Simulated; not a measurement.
# PrMn3, r2SCAN: a self-consistent calculation at fixed positions

Program: an electronic-structure code (development build), plane waves with its own PAW datasets. The cell is a known structure type with other elements put in, at an estimated volume. It was generated, and needn't be a real material.

## Input

Lengths are in Å, energies in eV and positions fractional. Keys for the starting density, mixing and convergence are left out.

```yaml
crystal:
  lattice:
    - [4.01985265, 0.0, 0.0]
    - [0.0, 4.01985265, 0.0]
    - [0.0, 0.0, 4.01985265]
  atoms:
    - { symbol: Pr, position: [0.0, 0.0, 0.0], spin: 2.0 }
    - { symbol: Mn, position: [0.0, 0.5, 0.5], spin: -4.5 }
    - { symbol: Mn, position: [0.5, 0.0, 0.5], spin: 4.5 }
    - { symbol: Mn, position: [0.5, 0.5, 0.0], spin: -4.5 }
kpoints:
  mp_grid: { grid: [5, 5, 5], shift: [0.5, 0.5, 0.5] }
magnetization:
  spin_polarized: true
scf:
  occupations: { method: fermi_dirac }
hamiltonian:
  pseudopotentials: { kind: paw }
  xc: r2scan
basis:
  ecutwfc: 500
```

## Result

- Free energy: -18659.9356 eV per cell, -4664.9839 eV per atom (its zero depends on the PAW datasets)
- Energy extrapolated to zero smearing: -18659.8853 eV per cell
- Valence electrons: 58
- k-points at the start of the run: 63 (the crystal's symmetry wasn't imposed)
- Spin: collinear
- Total spin moment of the cell: about -7.7 μB

Electrons near each atom are the smooth valence density's integral over a sphere (radii in Å: Pr 1.40, Mn 1.40). The spheres may overlap, only waves up to 11 Å⁻¹ are summed, and the values aren't ionic charges. The spin moments are the program's own, from other spheres that don't overlap.

| Atom | Electrons | Spin moment, μB |
|---|---|---|
| Pr 1 | 10.87 | 2.19 |
| Mn 2 | 14.40 | -3.44 |
| Mn 3 | 14.40 | -3.44 |
| Mn 4 | 14.40 | -3.44 |

Long-wave Fourier components of the smooth valence density, as its integral over the cell times exp(-iG·r), in electrons:

| h k l | d, Å | Re | Im |
|---|---|---|---|
| 0 0 1 | 4.020 | -4.11 | 0.00 |
| 0 1 0 | 4.020 | -4.13 | 0.00 |
| 1 0 0 | 4.020 | -4.11 | 0.00 |
| 0 1 1 | 2.842 | -4.86 | 0.00 |
| 0 1 -1 | 2.842 | -4.86 | 0.00 |
| 1 0 1 | 2.842 | -4.84 | 0.00 |
| 1 0 -1 | 2.842 | -4.85 | 0.00 |
| 1 1 0 | 2.842 | -4.86 | 0.00 |
| 1 -1 0 | 2.842 | -4.86 | 0.00 |
| 1 1 1 | 2.321 | 29.3 | 0.00 |
| 1 1 -1 | 2.321 | 29.2 | 0.00 |
| 1 -1 1 | 2.321 | 29.3 | 0.00 |
| 1 -1 -1 | 2.321 | 29.2 | 0.00 |
| 0 0 2 | 2.010 | 25.0 | 0.00 |

This state isn't known to be the ground state. An open f shell has many self-consistent states, and a run often ends in a higher one.
